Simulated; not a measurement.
# Pt4P6, Hartree-Fock: a self-consistent calculation at fixed positions

Program: an electronic-structure code (development build), plane waves with its own PAW datasets. The cell is a known structure type with other elements put in, at an estimated volume. It was generated, and needn't be a real material.

## Input

Lengths are in Å, energies in eV and positions fractional. Keys for the starting density, mixing and convergence are left out.

```yaml
crystal:
  lattice:
    - [-3.997651, 0.0, 3.736006]
    - [3.997651, 0.0, 3.736006]
    - [0.0, 6.06593, 3.736006]
  atoms:
    - { symbol: Pt, position: [0.718, 0.282, 0.0] }
    - { symbol: Pt, position: [0.282, 0.718, 0.0] }
    - { symbol: Pt, position: [0.75, 0.25, 0.5] }
    - { symbol: Pt, position: [0.25, 0.75, 0.5] }
    - { symbol: P, position: [0.1333, 0.1333, 0.147] }
    - { symbol: P, position: [0.2803, 0.2803, 0.853] }
    - { symbol: P, position: [0.8667, 0.8667, 0.853] }
    - { symbol: P, position: [0.7197, 0.7197, 0.147] }
    - { symbol: P, position: [0.8519, 0.8519, 0.2962] }
    - { symbol: P, position: [0.1481, 0.1481, 0.7038] }
kpoints:
  mp_grid: { grid: [2, 2, 2], shift: [0, 0, 0] }
magnetization:
  spin_polarized: false
scf:
  occupations: { method: methfessel_paxton, width: 0.2623 }
hamiltonian:
  pseudopotentials: { kind: paw }
  xc: hf
basis:
  ecutwfc: 420
```

## Result

The hybrid ran on the mesh above. Its free energy and density were then corrected to a 4×4×3 mesh, by adding the change that a PBE run showed between the two meshes.

- Free energy: -53995.9978 eV per cell, -5399.5998 eV per atom (its zero depends on the PAW datasets)
- Valence electrons: 102
- k-points at the start of the run: 5
- Spin: not polarised

Electrons near each atom are the smooth valence density's integral over a sphere (radii in Å: Pt 1.40, P 1.39). The spheres may overlap, only waves up to 11 Å⁻¹ are summed, and the values aren't ionic charges.

| Atom | Electrons |
|---|---|
| Pt 1 | 16.88 |
| Pt 2 | 16.88 |
| Pt 3 | 16.83 |
| Pt 4 | 16.83 |
| P 5 | 5.78 |
| P 6 | 5.78 |
| P 7 | 5.78 |
| P 8 | 5.78 |
| P 9 | 5.74 |
| P 10 | 5.74 |

Long-wave Fourier components of the smooth valence density, as its integral over the cell times exp(-iG·r), in electrons:

| h k l | d, Å | Re | Im |
|---|---|---|---|
| 0 0 1 | 6.066 | 6.82 | 0.00 |
| 0 1 0 | 4.978 | 1.30 | 0.00 |
| 0 1 1 | 4.978 | 1.30 | 0.00 |
| 1 0 0 | 4.978 | 1.30 | 0.00 |
| 1 0 1 | 4.978 | 1.30 | 0.00 |
| 1 -1 0 | 3.998 | -35.1 | 0.00 |
| 1 1 1 | 3.736 | -3.45 | 0.00 |
| 1 -1 1 | 3.338 | 5.97 | 0.00 |
| 1 -1 -1 | 3.338 | 5.97 | 0.00 |
| 0 1 2 | 3.249 | -7.87 | 0.00 |
| 0 1 -1 | 3.249 | -7.87 | 0.00 |
| 1 0 2 | 3.249 | -7.87 | 0.00 |
| 1 0 -1 | 3.249 | -7.87 | 0.00 |
| 1 1 0 | 3.181 | 40.9 | 0.00 |

This state isn't known to be the ground state.
